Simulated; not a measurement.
# As4Dy4Te4, a composed functional: a self-consistent calculation at fixed positions

Program: an electronic-structure code (development build), plane waves with its own PAW datasets. The cell is a known structure type with other elements put in, at an estimated volume. It was generated, and needn't be a real material.

## Input

Lengths are in Å, energies in eV and positions fractional. Keys for the starting density, mixing and convergence are left out.

```yaml
crystal:
  lattice:
    - [18.041159, 0.0, 0.0]
    - [0.0, 4.123607, 0.0]
    - [0.0, 0.0, 4.136872]
  atoms:
    - { symbol: As, position: [0.50068, 0.75, 0.2341] }
    - { symbol: As, position: [0.99932, 0.25, 0.7341] }
    - { symbol: As, position: [0.00068, 0.75, 0.2659] }
    - { symbol: As, position: [0.49932, 0.25, 0.7659] }
    - { symbol: Dy, position: [0.36143, 0.25, 0.2639] }
    - { symbol: Dy, position: [0.13857, 0.75, 0.7639] }
    - { symbol: Dy, position: [0.86143, 0.25, 0.2361] }
    - { symbol: Dy, position: [0.63857, 0.75, 0.7361] }
    - { symbol: Te, position: [0.18658, 0.25, 0.2639] }
    - { symbol: Te, position: [0.31342, 0.75, 0.7639] }
    - { symbol: Te, position: [0.68658, 0.25, 0.2361] }
    - { symbol: Te, position: [0.81342, 0.75, 0.7361] }
kpoints:
  mp_grid: { grid: [1, 5, 4], shift: [0.0, 0.5, 0.0] }
magnetization:
  spin_polarized: false
scf:
  occupations: { method: fermi_dirac }
  lower_state_search: "off"
hamiltonian:
  pseudopotentials: { kind: paw }
  xc: { exchange: { pbe: 0.24, rpbe: 0.76 }, correlation: lda }
basis:
  ecutwfc: 420
```

## Result

- Free energy: -90532.6742 eV per cell, -7544.3895 eV per atom (its zero depends on the PAW datasets)
- Energy extrapolated to zero smearing: -90531.4889 eV per cell
- Valence electrons: 204
- k-points at the start of the run: 9
- Spin: not polarised

Electrons near each atom are the smooth valence density's integral over a sphere (radii in Å: As 1.40, Dy 1.40, Te 1.40). The spheres may overlap, only waves up to 11 Å⁻¹ are summed, and the values aren't ionic charges.

| Atom | Electrons |
|---|---|
| As 1 | 13.89 |
| As 2 | 13.89 |
| As 3 | 13.89 |
| As 4 | 13.89 |
| Dy 5 | 17.91 |
| Dy 6 | 17.91 |
| Dy 7 | 17.91 |
| Dy 8 | 17.91 |
| Te 9 | 14.33 |
| Te 10 | 14.33 |
| Te 11 | 14.33 |
| Te 12 | 14.33 |

Long-wave Fourier components of the smooth valence density, as its integral over the cell times exp(-iG·r), in electrons:

| h k l | d, Å | Re | Im |
|---|---|---|---|
| 2 0 0 | 9.021 | 2.42 | 0.00 |
| 4 0 0 | 4.510 | -11.6 | 0.00 |
| 1 0 1 | 4.032 | -2.93 | 0.00 |
| 1 0 -1 | 4.032 | -2.93 | 0.00 |
| 2 0 1 | 3.760 | 24.6 | 0.00 |
| 2 0 -1 | 3.760 | -24.6 | 0.00 |
| 2 1 0 | 3.750 | 25.5 | 0.00 |
| 2 -1 0 | 3.750 | -25.5 | 0.00 |
| 3 0 1 | 3.408 | -5.07 | 0.00 |
| 3 0 -1 | 3.408 | -5.07 | 0.00 |
| 4 0 1 | 3.049 | 20.4 | 0.00 |
| 4 0 -1 | 3.049 | -20.4 | 0.00 |
| 4 1 0 | 3.043 | 21.9 | 0.00 |
| 4 -1 0 | 3.043 | -21.9 | 0.00 |

A later search on this cell and these settings reached a state 4.8 meV per atom lower, so the state above isn't the ground state.
